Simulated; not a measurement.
# TiSe, a composed functional: a self-consistent calculation at fixed positions

Program: an electronic-structure code (development build), plane waves with its own PAW datasets. The cell is a known structure type with other elements put in, at an estimated volume. It was generated, and needn't be a real material.

## Input

Lengths are in Å, energies in eV and positions fractional. Keys for the starting density, mixing and convergence are left out.

```yaml
crystal:
  lattice:
    - [0.0, 2.697362, 2.697362]
    - [2.697362, 0.0, 2.697362]
    - [2.697362, 2.697362, 0.0]
  atoms:
    - { symbol: Ti, position: [0.0, 0.0, 0.0], spin: 1.0 }
    - { symbol: Se, position: [0.5, 0.5, 0.5], spin: 0.0 }
kpoints:
  mp_grid: { grid: [6, 6, 6], shift: [0, 0, 0] }
magnetization:
  spin_polarized: true
scf:
  occupations: { method: fermi_dirac }
hamiltonian:
  pseudopotentials: { kind: paw }
  xc:
    exchange: pbe
    correlation: pbe
    exx: { coeff: 0.467, omega: 0.111 }
basis:
  ecutwfc: 420
```

## Result

- Free energy: -7973.9030 eV per cell, -3986.9515 eV per atom (its zero depends on the PAW datasets)
- Energy extrapolated to zero smearing: -7973.9030 eV per cell
- Valence electrons: 28
- k-points at the start of the run: 16
- Spin: collinear
- Total spin moment of the cell: about 2.0 μB

Electrons near each atom are the smooth valence density's integral over a sphere (radii in Å: Ti 1.40, Se 1.40). The spheres may overlap, only waves up to 11 Å⁻¹ are summed, and the values aren't ionic charges. The spin moments are the program's own, from other spheres that don't overlap.

| Atom | Electrons | Spin moment, μB |
|---|---|---|
| Ti 1 | 10.77 | 1.63 |
| Se 2 | 15.34 | 0.02 |

Long-wave Fourier components of the smooth valence density, as the integral over the cell of the density times exp(-iG·r), in electrons:

| h k l | d, Å | Re | Im |
|---|---|---|---|
| 0 0 1 | 3.115 | -3.70 | 0.00 |
| 0 1 0 | 3.115 | -3.70 | 0.00 |
| 1 0 0 | 3.115 | -3.70 | 0.00 |
| 1 1 1 | 3.115 | -3.65 | 0.00 |
| 0 1 1 | 2.697 | 16.9 | 0.00 |
| 1 0 1 | 2.697 | 16.9 | 0.00 |
| 1 1 0 | 2.697 | 16.9 | 0.00 |
| 0 1 -1 | 1.907 | 11.9 | 0.00 |
| 1 0 -1 | 1.907 | 11.9 | 0.00 |
| 1 1 2 | 1.907 | 12.1 | 0.00 |
| 1 2 1 | 1.907 | 12.1 | 0.00 |
| 1 -1 0 | 1.907 | 11.9 | 0.00 |
| 2 1 1 | 1.907 | 12.1 | 0.00 |
| 0 1 2 | 1.627 | -2.51 | 0.00 |

This state isn't known to be the ground state.
